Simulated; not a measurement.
# Be2Ni2, r2SCAN +U: a self-consistent calculation at fixed positions

Program: an electronic-structure code (development build), plane waves with its own PAW datasets. The cell is a known structure type with other elements put in, at an estimated volume. It was generated, and needn't be a real material.

## Input

Lengths are in Å, energies in eV and positions fractional. Keys for the starting density, mixing and convergence are left out.

```yaml
crystal:
  lattice:
    - [2.615326, 2.615326, 0.0]
    - [0.0, 2.615326, 2.615326]
    - [2.615326, 0.0, 2.615326]
  atoms:
    - { symbol: Be, position: [0.0, 0.0, 0.0] }
    - { symbol: Be, position: [0.5, 0.5, 0.5] }
    - { symbol: Ni, position: [0.25, 0.25, 0.25], spin: 2.0 }
    - { symbol: Ni, position: [0.75, 0.75, 0.75], spin: 2.0 }
kpoints:
  mp_grid: { grid: [6, 6, 6], shift: [0.0, 0.0, 0.0] }
magnetization:
  spin_polarized: true
  magnetic_field: -53.21
scf:
  occupations: { method: fermi_dirac, width: 0.1297 }
hamiltonian:
  pseudopotentials: { kind: paw }
  xc: r2scan
  hubbard:
    projectors: all-electron-ortho-atomic
    sites: [{ species: Ni, l: d, u_eff: 4.19 }]
basis:
  ecutwfc: 500
```

## Result

- Free energy: -11875.7095 eV per cell, -2968.9274 eV per atom (its zero depends on the PAW datasets)
- Energy extrapolated to zero smearing: -11875.6624 eV per cell
- Valence electrons: 40
- k-points at the start of the run: 16
- Spin: collinear
- Total spin moment of the cell: about -0.2 μB

Electrons near each atom are the smooth valence density's integral over a sphere (radii in Å: Be 1.31, Ni 1.38). The spheres may overlap, only waves up to 11 Å⁻¹ are summed, and the values aren't ionic charges. The spin moments are the program's own, from other spheres that don't overlap.

| Atom | Electrons | Spin moment, μB |
|---|---|---|
| Be 1 | 2.40 | 0.00 |
| Be 2 | 2.40 | 0.00 |
| Ni 3 | 18.14 | -0.11 |
| Ni 4 | 18.14 | -0.11 |

Long-wave Fourier components of the smooth valence density, as its integral over the cell times exp(-iG·r), in electrons:

| h k l | d, Å | Re | Im |
|---|---|---|---|
| 0 1 1 | 2.615 | -24.7 | 0.00 |
| 1 0 1 | 2.615 | -24.7 | 0.00 |
| 1 1 0 | 2.615 | -24.7 | 0.00 |
| 0 1 -1 | 1.849 | 19.6 | 0.00 |
| 1 0 -1 | 1.849 | 19.6 | 0.00 |
| 1 1 2 | 1.849 | 19.6 | 0.00 |
| 1 2 1 | 1.849 | 19.6 | 0.00 |
| 1 -1 0 | 1.849 | 19.6 | 0.00 |
| 2 1 1 | 1.849 | 19.6 | 0.00 |
| 0 0 2 | 1.510 | -16.0 | 0.00 |
| 0 2 0 | 1.510 | -16.0 | 0.00 |
| 2 0 0 | 1.510 | -16.0 | 0.00 |
| 2 2 2 | 1.510 | -16.0 | 0.00 |
| 0 2 2 | 1.308 | 12.9 | 0.00 |

This state isn't known to be the ground state.
